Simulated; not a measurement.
# Yb2Ni4, PBE: a self-consistent calculation at fixed positions

Program: an electronic-structure code (development build), plane waves with its own PAW datasets. The cell is a known structure type with other elements put in, at an estimated volume. It was generated, and needn't be a real material.

## Input

Lengths are in Å, energies in eV and positions fractional. Keys for the starting density, mixing and convergence are left out.

```yaml
crystal:
  lattice:
    - [0.0, 3.55067, 3.55067]
    - [3.55067, 0.0, 3.55067]
    - [3.55067, 3.55067, 0.0]
  atoms:
    - { symbol: Yb, position: [0.0, 0.0, 0.0] }
    - { symbol: Yb, position: [0.25, 0.25, 0.25] }
    - { symbol: Ni, position: [0.625, 0.625, 0.625] }
    - { symbol: Ni, position: [0.125, 0.625, 0.625] }
    - { symbol: Ni, position: [0.625, 0.625, 0.125] }
    - { symbol: Ni, position: [0.625, 0.125, 0.625] }
kpoints:
  mp_grid: { grid: [5, 5, 5], shift: [0.0, 0.0, 0.0] }
magnetization:
  spin_polarized: false
scf:
  occupations: { method: fermi_dirac }
  lower_state_search: "off"
hamiltonian:
  pseudopotentials: { kind: paw }
  xc: pbe
basis:
  ecutwfc: 420
```

## Result

- Free energy: -50951.0495 eV per cell, -8491.8416 eV per atom (its zero depends on the PAW datasets)
- Energy extrapolated to zero smearing: -50950.8451 eV per cell
- Valence electrons: 120
- k-points at the start of the run: 10
- Spin: not polarised

Electrons near each atom are the smooth valence density's integral over a sphere (radii in Å: Yb 1.40, Ni 1.38). The spheres may overlap, only waves up to 11 Å⁻¹ are summed, and the values aren't ionic charges.

| Atom | Electrons |
|---|---|
| Yb 1 | 22.11 |
| Yb 2 | 22.11 |
| Ni 3 | 17.76 |
| Ni 4 | 17.76 |
| Ni 5 | 17.76 |
| Ni 6 | 17.76 |

Long-wave Fourier components of the smooth valence density, as its integral over the cell times exp(-iG·r), in electrons:

| h k l | d, Å | Re | Im |
|---|---|---|---|
| 1 1 1 | 4.100 | -2.61 | -2.61 |
| 0 0 1 | 4.100 | -2.61 | 2.61 |
| 0 1 0 | 4.100 | -2.61 | 2.61 |
| 1 0 0 | 4.100 | -2.61 | 2.61 |
| 1 1 2 | 2.511 | 29.1 | 0.00 |
| 1 2 1 | 2.511 | 29.1 | 0.00 |
| 1 -1 0 | 2.511 | 29.1 | 0.00 |
| 2 1 1 | 2.511 | 29.1 | 0.00 |
| 0 1 -1 | 2.511 | 29.1 | 0.00 |
| 1 0 -1 | 2.511 | 29.1 | 0.00 |
| 0 2 1 | 2.141 | 28.3 | 28.3 |
| 1 2 2 | 2.141 | 28.3 | -28.3 |
| 2 0 1 | 2.141 | 28.3 | 28.3 |
| 2 1 2 | 2.141 | 28.3 | -28.3 |

This state isn't known to be the ground state.
